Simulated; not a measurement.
# BeSNdH2, r2SCAN: a self-consistent calculation at fixed positions

Program: an electronic-structure code (development build), plane waves with its own PAW datasets. The cell is a stack of two films. It was generated, and needn't be a real material.

## Input

Lengths are in Å, energies in eV and positions fractional. Keys for the starting density, mixing and convergence are left out.

```yaml
crystal:
  lattice:
    - [3.503056, -0.027707, -0.035285]
    - [1.727533, 3.203473, 0.008601]
    - [-0.068455, 0.058791, 7.243031]
  atoms:
    - { symbol: Be, position: [0.303031, 0.109944, 0.141814] }
    - { symbol: S, position: [0.563967, 0.456869, 0.206659] }
    - { symbol: Nd, position: [0.751126, 0.438439, 0.674773] }
    - { symbol: H, position: [0.168881, 0.759699, 0.81172] }
    - { symbol: H, position: [0.394775, 0.145692, 0.537078] }
kpoints:
  mp_grid: { grid: [6, 6, 3], shift: [0.5, 0.5, 0.5] }
magnetization:
  spin_polarized: false
scf:
  occupations: { method: fermi_dirac }
  lower_state_search: standard
hamiltonian:
  pseudopotentials: { kind: paw }
  xc: r2scan
basis:
  ecutwfc: 500
```

## Result

- Free energy: -8375.9057 eV per cell, -1675.1811 eV per atom (its zero depends on the PAW datasets)
- Energy extrapolated to zero smearing: -8375.7361 eV per cell
- Valence electrons: 24
- k-points at the start of the run: 54
- Spin: not polarised

Electrons near each atom are the smooth valence density's integral over a sphere (radii in Å: Be 1.31, S 1.32, Nd 1.40, H 0.66). The spheres may overlap, only waves up to 11 Å⁻¹ are summed, and the values aren't ionic charges.

| Atom | Electrons |
|---|---|
| Be 1 | 1.97 |
| S 2 | 5.46 |
| Nd 3 | 11.53 |
| H 4 | 0.68 |
| H 5 | 0.69 |

Long-wave Fourier components of the smooth valence density, as its integral over the cell times exp(-iG·r), in electrons:

| h k l | d, Å | Re | Im |
|---|---|---|---|
| 0 0 1 | 7.241 | -3.65 | 5.52 |
| 0 0 2 | 3.621 | -7.76 | -8.90 |
| 0 1 0 | 3.217 | -8.44 | -3.66 |
| 1 0 0 | 3.096 | -2.98 | 6.13 |
| 1 1 0 | 3.057 | 4.73 | -6.17 |
| 0 1 1 | 2.957 | 2.42 | -1.28 |
| 0 1 -1 | 2.922 | 1.08 | 4.57 |
| 1 0 -1 | 2.872 | 4.13 | -5.09 |
| 1 1 -1 | 2.825 | -3.79 | 1.93 |
| 1 0 1 | 2.821 | -3.98 | -0.06 |
| 1 1 1 | 2.807 | 4.60 | 2.74 |
| 0 1 2 | 2.424 | 1.66 | 4.76 |
| 0 0 3 | 2.414 | 2.31 | 0.38 |
| 0 1 -2 | 2.386 | 6.57 | -3.49 |

This state isn't known to be the ground state.
